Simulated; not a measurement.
# Nd2Ru2Mg10, a composed functional: a self-consistent calculation at fixed positions

Program: an electronic-structure code (development build), plane waves with its own PAW datasets. The cell is a known structure type with other elements put in, at an estimated volume. It was generated, and needn't be a real material.

## Input

Lengths are in Å, energies in eV and positions fractional. Keys for the starting density, mixing and convergence are left out.

```yaml
crystal:
  lattice:
    - [4.453877, 0.0, 0.0]
    - [2.226939, -4.962357, 0.0]
    - [0.0, 0.0, -13.705324]
  atoms:
    - { symbol: Nd, position: [0.60948, 0.78104, 0.75] }
    - { symbol: Nd, position: [0.39052, 0.21896, 0.25] }
    - { symbol: Ru, position: [0.3254, 0.3492, 0.75] }
    - { symbol: Ru, position: [0.6746, 0.6508, 0.25] }
    - { symbol: Mg, position: [0.9031, 0.1938, 0.8586] }
    - { symbol: Mg, position: [0.0969, 0.8062, 0.3586] }
    - { symbol: Mg, position: [0.0969, 0.8062, 0.1414] }
    - { symbol: Mg, position: [0.9031, 0.1938, 0.6414] }
    - { symbol: Mg, position: [0.2067, 0.5866, 0.92338] }
    - { symbol: Mg, position: [0.7933, 0.4134, 0.42338] }
    - { symbol: Mg, position: [0.7933, 0.4134, 0.07662] }
    - { symbol: Mg, position: [0.2067, 0.5866, 0.57662] }
    - { symbol: Mg, position: [0.5, 0.0, 0.0] }
    - { symbol: Mg, position: [0.5, 0.0, 0.5] }
kpoints:
  mp_grid: { grid: [5, 4, 2], shift: [0.0, 0.0, 0.0] }
magnetization:
  spin_polarized: false
scf:
  occupations: { method: cold, width: 0.0104 }
hamiltonian:
  pseudopotentials: { kind: paw }
  xc: { exchange: r2scan, correlation: pbe }
basis:
  ecutwfc: 500
```

## Result

- Free energy: -45727.3760 eV per cell, -3266.2411 eV per atom (its zero depends on the PAW datasets)
- Energy extrapolated to zero smearing: -45727.3759 eV per cell
- Valence electrons: 160
- k-points at the start of the run: 22 (the crystal's symmetry wasn't imposed)
- Spin: not polarised

Electrons near each atom are the smooth valence density's integral over a sphere (radii in Å: Nd 1.40, Ru 1.40, Mg 1.40). The spheres may overlap, only waves up to 11 Å⁻¹ are summed, and the values aren't ionic charges.

| Atom | Electrons |
|---|---|
| Nd 1 | 11.56 |
| Nd 2 | 11.56 |
| Ru 3 | 15.17 |
| Ru 4 | 15.17 |
| Mg 5 | 9.03 |
| Mg 6 | 9.03 |
| Mg 7 | 9.03 |
| Mg 8 | 9.03 |
| Mg 9 | 9.00 |
| Mg 10 | 9.00 |
| Mg 11 | 9.01 |
| Mg 12 | 9.01 |
| Mg 13 | 8.88 |
| Mg 14 | 8.88 |

Long-wave Fourier components of the smooth valence density, as its integral over the cell times exp(-iG·r), in electrons:

| h k l | d, Å | Re | Im |
|---|---|---|---|
| 0 0 2 | 6.853 | -21.0 | 0.01 |
| 0 1 0 | 4.962 | -12.0 | 0.00 |
| 0 1 1 | 4.666 | 18.2 | 0.01 |
| 0 1 -1 | 4.666 | -18.2 | 0.01 |
| 1 1 0 | 4.064 | -5.85 | 0.00 |
| 1 0 0 | 4.064 | -5.85 | 0.00 |
| 0 1 2 | 4.019 | 8.80 | 0.00 |
| 0 1 -2 | 4.019 | 8.80 | 0.00 |
| 1 1 1 | 3.896 | -10.3 | 0.00 |
| 1 1 -1 | 3.896 | 10.3 | 0.00 |
| 1 0 1 | 3.896 | 10.3 | 0.00 |
| 1 0 -1 | 3.896 | -10.3 | 0.00 |
| 1 1 2 | 3.495 | 6.42 | 0.01 |
| 1 1 -2 | 3.495 | 6.42 | -0.01 |

This state isn't known to be the ground state.
